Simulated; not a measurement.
# Lu3S6Na3, r2SCAN: a self-consistent calculation at fixed positions

Program: an electronic-structure code (development build), plane waves with its own PAW datasets. The cell is a slab in vacuum. It was generated, and needn't be a real material.

## Input

Lengths are in Å, energies in eV and positions fractional. Keys for the starting density, mixing and convergence are left out.

```yaml
crystal:
  lattice:
    - [6.898819, 0.0, 0.0]
    - [0.037886, 3.849082, 0.0]
    - [0.0, 0.0, 25.06095665]
  atoms:
    - { symbol: Lu, position: [0.896514, 0.618976, 0.40241508] }
    - { symbol: Lu, position: [0.750802, 0.085284, 0.53183519] }
    - { symbol: Lu, position: [0.614447, 0.576047, 0.66082699] }
    - { symbol: S, position: [0.731344, 0.116064, 0.3403426] }
    - { symbol: S, position: [0.597972, 0.602893, 0.47037971] }
    - { symbol: S, position: [0.459232, 0.092899, 0.59785823] }
    - { symbol: S, position: [0.192532, 0.617018, 0.33917301] }
    - { symbol: S, position: [0.061543, 0.119897, 0.46538833] }
    - { symbol: S, position: [0.92936, 0.575393, 0.59385225] }
    - { symbol: Na, position: [0.390773, 0.099367, 0.40370448] }
    - { symbol: Na, position: [0.265337, 0.587325, 0.53244994] }
    - { symbol: Na, position: [0.128218, 0.076248, 0.65925455] }
kpoints:
  mp_grid: { grid: [3, 5, 1], shift: [0.0, 0.5, 0.0] }
magnetization:
  spin_polarized: false
scf:
  occupations: { method: fermi_dirac }
  lower_state_search: "off"
hamiltonian:
  pseudopotentials: { kind: paw }
  xc: r2scan
efield:
  axis: 3
  dipole_correction: true
basis:
  ecutwfc: 500
```

## Result

- Free energy: -54147.7709 eV per cell, -4512.3142 eV per atom (its zero depends on the PAW datasets)
- Energy extrapolated to zero smearing: -54147.6651 eV per cell
- Valence electrons: 138
- k-points at the start of the run: 8
- Spin: not polarised

Electrons near each atom are the smooth valence density's integral over a sphere (radii in Å: Lu 1.40, S 1.32, Na 1.40). The spheres may overlap, only waves up to 11 Å⁻¹ are summed, and the values aren't ionic charges.

| Atom | Electrons |
|---|---|
| Lu 1 | 22.86 |
| Lu 2 | 22.86 |
| Lu 3 | 22.66 |
| S 4 | 5.13 |
| S 5 | 5.45 |
| S 6 | 5.47 |
| S 7 | 5.05 |
| S 8 | 5.42 |
| S 9 | 5.40 |
| Na 10 | 8.29 |
| Na 11 | 8.30 |
| Na 12 | 8.22 |

Long-wave Fourier components of the smooth valence density, as its integral over the cell times exp(-iG·r), in electrons:

| h k l | d, Å | Re | Im |
|---|---|---|---|
| 0 0 1 | 25.061 | -106 | 10.1 |
| 0 0 2 | 12.530 | 37.2 | -7.43 |
| 0 0 3 | 8.354 | 17.8 | -5.81 |
| 1 0 0 | 6.899 | 1.12 | 34.5 |
| 1 0 1 | 6.651 | -9.63 | -45.9 |
| 1 0 -1 | 6.651 | 1.84 | -9.69 |
| 0 0 4 | 6.265 | -28.1 | 13.9 |
| 1 0 2 | 6.043 | 13.9 | 36.0 |
| 1 0 -2 | 6.043 | 2.45 | -9.79 |
| 1 0 3 | 5.319 | -7.62 | -14.0 |
| 1 0 -3 | 5.319 | -5.61 | 11.8 |
| 0 0 5 | 5.012 | 5.55 | -3.47 |
| 1 0 4 | 4.638 | -4.40 | -3.02 |
| 1 0 -4 | 4.638 | -1.08 | -0.30 |

This state isn't known to be the ground state.
